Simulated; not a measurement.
# Cl6HfSb4, r2SCAN with spin-orbit coupling: a self-consistent calculation at fixed positions

Program: an electronic-structure code (development build), plane waves with its own PAW datasets. The cell is a known structure type with other elements put in, at an estimated volume. It was generated, and needn't be a real material.

## Input

Lengths are in Å, energies in eV and positions fractional. Keys for the starting density, mixing and convergence are left out.

```yaml
crystal:
  lattice:
    - [6.572592, 0.0, 0.0]
    - [0.607616, 6.599974, 0.0]
    - [1.886633, 1.951049, 7.145375]
  atoms:
    - { symbol: Cl, position: [0.1227, 0.6477, 0.1084] }
    - { symbol: Cl, position: [0.8773, 0.3523, 0.8916] }
    - { symbol: Hf, position: [0.0, 0.0, 0.0] }
    - { symbol: Cl, position: [0.2157, 0.0229, 0.6954] }
    - { symbol: Cl, position: [0.7843, 0.9771, 0.3046] }
    - { symbol: Cl, position: [0.27, 0.127, 0.0884] }
    - { symbol: Cl, position: [0.73, 0.873, 0.9116] }
    - { symbol: Sb, position: [0.50408, 0.4202, 0.28775] }
    - { symbol: Sb, position: [0.49592, 0.5798, 0.71225] }
    - { symbol: Sb, position: [0.27738, 0.68076, 0.45809] }
    - { symbol: Sb, position: [0.72262, 0.31924, 0.54191] }
kpoints:
  mp_grid: { grid: [3, 3, 3], shift: [0.5, 0.0, 0.0] }
magnetization:
  noncollinear: true
  spin_orbit: true
scf:
  occupations: { method: fermi_dirac }
hamiltonian:
  pseudopotentials: { kind: paw_fr }
  xc: r2scan
basis:
  ecutwfc: 500
```

## Result

- Free energy: -48168.4410 eV per cell, -4378.9492 eV per atom (its zero depends on the PAW datasets)
- Energy extrapolated to zero smearing: -48168.3284 eV per cell
- Valence electrons: 128
- k-points at the start of the run: 14
- Spin: spinor wavefunctions, with every site's spin moment under 0.01 μB

Electrons near each atom are the smooth valence density's integral over a sphere (radii in Å: Cl 1.28, Hf 1.40, Sb 1.40). The spheres may overlap, only waves up to 11 Å⁻¹ are summed, and the values aren't ionic charges.

| Atom | Electrons |
|---|---|
| Cl 1 | 6.30 |
| Cl 2 | 6.30 |
| Hf 3 | 24.22 |
| Cl 4 | 6.30 |
| Cl 5 | 6.30 |
| Cl 6 | 6.29 |
| Cl 7 | 6.29 |
| Sb 8 | 13.11 |
| Sb 9 | 13.11 |
| Sb 10 | 13.13 |
| Sb 11 | 13.13 |

Long-wave Fourier components of the smooth valence density, as its integral over the cell times exp(-iG·r), in electrons:

| h k l | d, Å | Re | Im |
|---|---|---|---|
| 0 0 1 | 7.145 | 7.89 | 0.00 |
| 1 0 0 | 6.367 | 2.71 | 0.00 |
| 0 1 0 | 6.367 | 2.76 | 0.00 |
| 0 1 1 | 5.532 | 32.6 | 0.00 |
| 1 0 1 | 5.417 | 30.3 | 0.00 |
| 1 1 1 | 4.666 | 13.4 | 0.00 |
| 1 1 0 | 4.560 | 57.7 | 0.00 |
| 1 -1 0 | 4.447 | 21.9 | 0.00 |
| 1 0 -1 | 4.286 | 39.0 | 0.00 |
| 0 1 -1 | 4.232 | 34.7 | 0.00 |
| 1 -1 -1 | 3.814 | 32.2 | 0.00 |
| 1 -1 1 | 3.738 | 24.6 | 0.00 |
| 0 0 2 | 3.573 | 17.7 | 0.00 |
| 0 1 2 | 3.539 | 17.8 | 0.00 |

A later search on this cell and these settings reached a state 1.2 meV per atom lower, so the state above isn't the ground state.
